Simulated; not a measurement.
# Si2Ni2Y, RPBE with spin-orbit coupling: a self-consistent calculation at fixed positions

Program: an electronic-structure code (development build), plane waves with its own PAW datasets. The cell matches entry 1537760 of the Crystallography Open Database, at 0.979 times its volume per atom.

## Input

Lengths are in Å, energies in eV and positions fractional. Keys for the starting density, mixing and convergence are left out.

```yaml
crystal:
  lattice:
    - [0.0, 3.930876, 0.0]
    - [3.930876, 0.0, 0.0]
    - [1.965438, 1.965438, -4.74108]
  atoms:
    - { symbol: Si, position: [0.37, 0.37, 0.26] }
    - { symbol: Si, position: [0.63, 0.63, 0.74] }
    - { symbol: Ni, position: [0.75, 0.25, 0.5], spin: 2, spin_axis: [0.35763, 0.35763, -0.86267] }
    - { symbol: Ni, position: [0.25, 0.75, 0.5], spin: 2, spin_axis: [0.35763, 0.35763, -0.86267] }
    - { symbol: "Y", position: [0.0, 0.0, 0.0] }
kpoints:
  mp_grid: { grid: [5, 5, 4], shift: [0.0, 0.0, 0.5] }
magnetization:
  noncollinear: true
  spin_orbit: true
scf:
  occupations: { method: methfessel_paxton, width: 0.1941 }
hamiltonian:
  pseudopotentials: { kind: paw_fr }
  xc: rpbe
basis:
  ecutwfc: 420
```

## Result

- Free energy: -16828.1060 eV per cell, -3365.6212 eV per atom (its zero depends on the PAW datasets)
- Energy extrapolated to zero smearing: -16828.1061 eV per cell
- Valence electrons: 55
- k-points at the start of the run: 30
- Spin: spinor wavefunctions, with every site's spin moment under 0.01 μB

Electrons near each atom are the smooth valence density's integral over a sphere (radii in Å: Si 1.40, Ni 1.38, Y 1.40). The spheres may overlap, only waves up to 11 Å⁻¹ are summed, and the values aren't ionic charges.

| Atom | Electrons |
|---|---|
| Si 1 | 3.83 |
| Si 2 | 3.83 |
| Ni 3 | 18.13 |
| Ni 4 | 18.13 |
| Y 5 | 8.94 |

Long-wave Fourier components of the smooth valence density, as its integral over the cell times exp(-iG·r), in electrons:

| h k l | d, Å | Re | Im |
|---|---|---|---|
| 0 0 1 | 4.741 | -24.4 | 0.00 |
| 0 1 0 | 3.631 | 4.07 | 0.00 |
| 0 1 1 | 3.631 | 4.08 | 0.00 |
| 1 0 0 | 3.631 | 4.07 | 0.00 |
| 1 0 1 | 3.631 | 4.08 | 0.00 |
| 1 1 1 | 2.780 | -19.8 | 0.00 |
| 1 -1 0 | 2.780 | -19.8 | 0.00 |
| 0 1 2 | 2.463 | 4.82 | 0.00 |
| 0 1 -1 | 2.463 | 4.82 | 0.00 |
| 1 0 2 | 2.463 | 4.82 | 0.00 |
| 1 0 -1 | 2.463 | 4.82 | 0.00 |
| 1 1 0 | 2.398 | 27.7 | 0.00 |
| 1 1 2 | 2.398 | 27.8 | 0.00 |
| 1 -1 1 | 2.398 | 27.7 | 0.00 |

This state isn't known to be the ground state.
